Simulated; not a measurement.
# Al2H8Na2, PBE: a self-consistent calculation at fixed positions

Program: an electronic-structure code (development build), plane waves with its own PAW datasets. The cell is strained, with displaced atoms. It was generated, and needn't be a real material.

## Input

Lengths are in Å, energies in eV and positions fractional. Keys for the starting density, mixing and convergence are left out.

```yaml
crystal:
  lattice:
    - [-0.008164, 5.073189, 0.025172]
    - [5.063171, -0.008164, 0.02515]
    - [2.499087, 2.504072, -5.744245]
  atoms:
    - { symbol: Al, position: [0.499216, 0.493022, 0.978228] }
    - { symbol: Al, position: [0.261825, 0.739858, 0.498803] }
    - { symbol: H, position: [0.294161, 0.927449, 0.659048] }
    - { symbol: H, position: [0.637072, 0.2796, 0.15712] }
    - { symbol: H, position: [0.024746, 0.416082, 0.65269] }
    - { symbol: H, position: [0.217066, 0.568257, 0.161869] }
    - { symbol: H, position: [0.418049, 0.350827, 0.846389] }
    - { symbol: H, position: [0.071252, 0.985615, 0.348532] }
    - { symbol: H, position: [0.701025, 0.790706, 0.84803] }
    - { symbol: H, position: [0.564249, 0.676916, 0.343231] }
    - { symbol: Na, position: [0.004789, 0.010754, 0.001619] }
    - { symbol: Na, position: [0.748402, 0.242195, 0.513305] }
kpoints:
  mp_grid: { grid: [4, 4, 3], shift: [0.0, 0.0, 0.0] }
magnetization:
  spin_polarized: false
scf:
  occupations: { method: fermi_dirac }
  lower_state_search: "off"
hamiltonian:
  pseudopotentials: { kind: paw }
  xc: pbe
basis:
  ecutwfc: 420
```

## Result

- Free energy: -4175.9009 eV per cell, -347.9917 eV per atom (its zero depends on the PAW datasets)
- Energy extrapolated to zero smearing: -4175.9009 eV per cell
- Valence electrons: 32
- k-points at the start of the run: 26
- Spin: not polarised

Electrons near each atom are the smooth valence density's integral over a sphere (radii in Å: Al 1.40, H 0.66, Na 1.40). The spheres may overlap, only waves up to 11 Å⁻¹ are summed, and the values aren't ionic charges.

| Atom | Electrons |
|---|---|
| Al 1 | 2.61 |
| Al 2 | 2.19 |
| H 3 | 0.67 |
| H 4 | 0.68 |
| H 5 | 0.67 |
| H 6 | 0.68 |
| H 7 | 0.75 |
| H 8 | 0.65 |
| H 9 | 0.72 |
| H 10 | 0.69 |
| Na 11 | 8.18 |
| Na 12 | 8.20 |

Long-wave Fourier components of the smooth valence density, as the integral over the cell of the density times exp(-iG·r), in electrons:

| h k l | d, Å | Re | Im |
|---|---|---|---|
| 0 0 1 | 5.769 | 0.01 | 0.74 |
| 1 0 0 | 4.661 | 5.14 | 5.09 |
| 0 1 0 | 4.653 | 5.65 | -6.26 |
| 1 0 1 | 4.627 | 4.71 | -5.90 |
| 0 1 1 | 4.619 | 5.70 | 4.94 |
| 1 -1 0 | 3.590 | 0.67 | 0.79 |
| 1 1 1 | 3.578 | 0.37 | -0.66 |
| 1 0 -1 | 3.079 | 5.52 | -5.61 |
| 0 1 -1 | 3.077 | 4.23 | 5.02 |
| 1 1 0 | 3.060 | 14.7 | -0.44 |
| 1 0 2 | 3.050 | 6.28 | 4.90 |
| 0 1 2 | 3.048 | 4.30 | -6.14 |
| 1 -1 1 | 3.048 | 14.6 | -0.65 |
| 1 -1 -1 | 3.048 | 14.3 | 0.54 |

This state isn't known to be the ground state.
